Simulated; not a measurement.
# K4Ni2O4, PBEsol +U: a self-consistent calculation at fixed positions

Program: an electronic-structure code (development build), plane waves with its own PAW datasets. The cell is strained, with displaced atoms. It was generated, and needn't be a real material.

## Input

Lengths are in Å, energies in eV and positions fractional. Keys for the starting density, mixing and convergence are left out.

```yaml
crystal:
  lattice:
    - [-2.017666, 2.011477, 6.450003]
    - [3.97928, -0.020987, -0.010796]
    - [-0.041974, 7.96902, 0.01075]
  atoms:
    - { symbol: K, position: [0.293699, 0.62664, 0.189823] }
    - { symbol: K, position: [0.339423, 0.7222, 0.665782] }
    - { symbol: K, position: [0.710061, 0.3649, 0.321307] }
    - { symbol: K, position: [0.687374, 0.383822, 0.829199] }
    - { symbol: Ni, position: [0.009442, 0.994925, 0.013943] }
    - { symbol: Ni, position: [0.977919, 0.944624, 0.495699] }
    - { symbol: O, position: [0.746128, 0.881791, 0.557852] }
    - { symbol: O, position: [0.739089, 0.879965, 0.078446] }
    - { symbol: O, position: [0.276357, 0.09695, 0.928338] }
    - { symbol: O, position: [0.259348, 0.141197, 0.432011] }
kpoints:
  mp_grid: { grid: [3, 5, 3], shift: [0.5, 0.0, 0.0] }
magnetization:
  spin_polarized: false
scf:
  occupations: { method: fermi_dirac }
  lower_state_search: "off"
hamiltonian:
  pseudopotentials: { kind: paw }
  xc: pbesol
  hubbard:
    projectors: all-electron-ortho-atomic
    sites:
      - { species: Ni, l: d, u_eff: 3.97 }
      - { species: O, l: p, u_eff: 5.18 }
basis:
  ecutwfc: 420
```

## Result

- Free energy: -19904.5954 eV per cell, -1990.4595 eV per atom (its zero depends on the PAW datasets)
- Energy extrapolated to zero smearing: -19904.5386 eV per cell
- Valence electrons: 96
- k-points at the start of the run: 23
- Spin: not polarised

Electrons near each atom are the smooth valence density's integral over a sphere (radii in Å: K 1.40, Ni 1.38, O 0.95). The spheres may overlap, only waves up to 11 Å⁻¹ are summed, and the values aren't ionic charges.

| Atom | Electrons |
|---|---|
| K 1 | 7.85 |
| K 2 | 7.86 |
| K 3 | 7.87 |
| K 4 | 7.85 |
| Ni 5 | 18.35 |
| Ni 6 | 19.08 |
| O 7 | 5.90 |
| O 8 | 5.62 |
| O 9 | 5.64 |
| O 10 | 5.58 |

Eigenvalues of the Hubbard occupation matrices (for one spin):

- Ni 5 3d: 0.43 0.85 0.98 0.99 0.99
- Ni 6 3d: 0.44 0.83 0.97 0.99 0.99
- O 7 2p: 0.74 0.89 0.95
- O 8 2p: 0.77 0.88 0.95
- O 9 2p: 0.77 0.88 0.95
- O 10 2p: 0.77 0.89 0.95

Long-wave Fourier components of the smooth valence density, as its integral over the cell times exp(-iG·r), in electrons:

| h k l | d, Å | Re | Im |
|---|---|---|---|
| 0 0 1 | 7.607 | -1.10 | -3.28 |
| 1 0 0 | 6.442 | 20.4 | 1.94 |
| 1 0 1 | 5.849 | 0.01 | -7.09 |
| 1 0 -1 | 4.322 | -0.10 | 1.42 |
| 1 0 2 | 3.809 | 30.8 | -0.15 |
| 1 -1 0 | 3.808 | 29.1 | -6.12 |
| 0 0 2 | 3.804 | 28.3 | -1.20 |
| 0 1 0 | 3.796 | 30.0 | 7.30 |
| 1 -1 1 | 3.544 | 2.71 | -2.40 |
| 0 1 1 | 3.510 | -1.54 | -3.96 |
| 2 0 1 | 3.345 | -0.67 | -4.97 |
| 0 1 -1 | 3.293 | 1.32 | -5.70 |
| 1 -1 -1 | 3.281 | -2.57 | 2.27 |
| 2 0 0 | 3.221 | -7.05 | 4.72 |

This state isn't known to be the ground state.
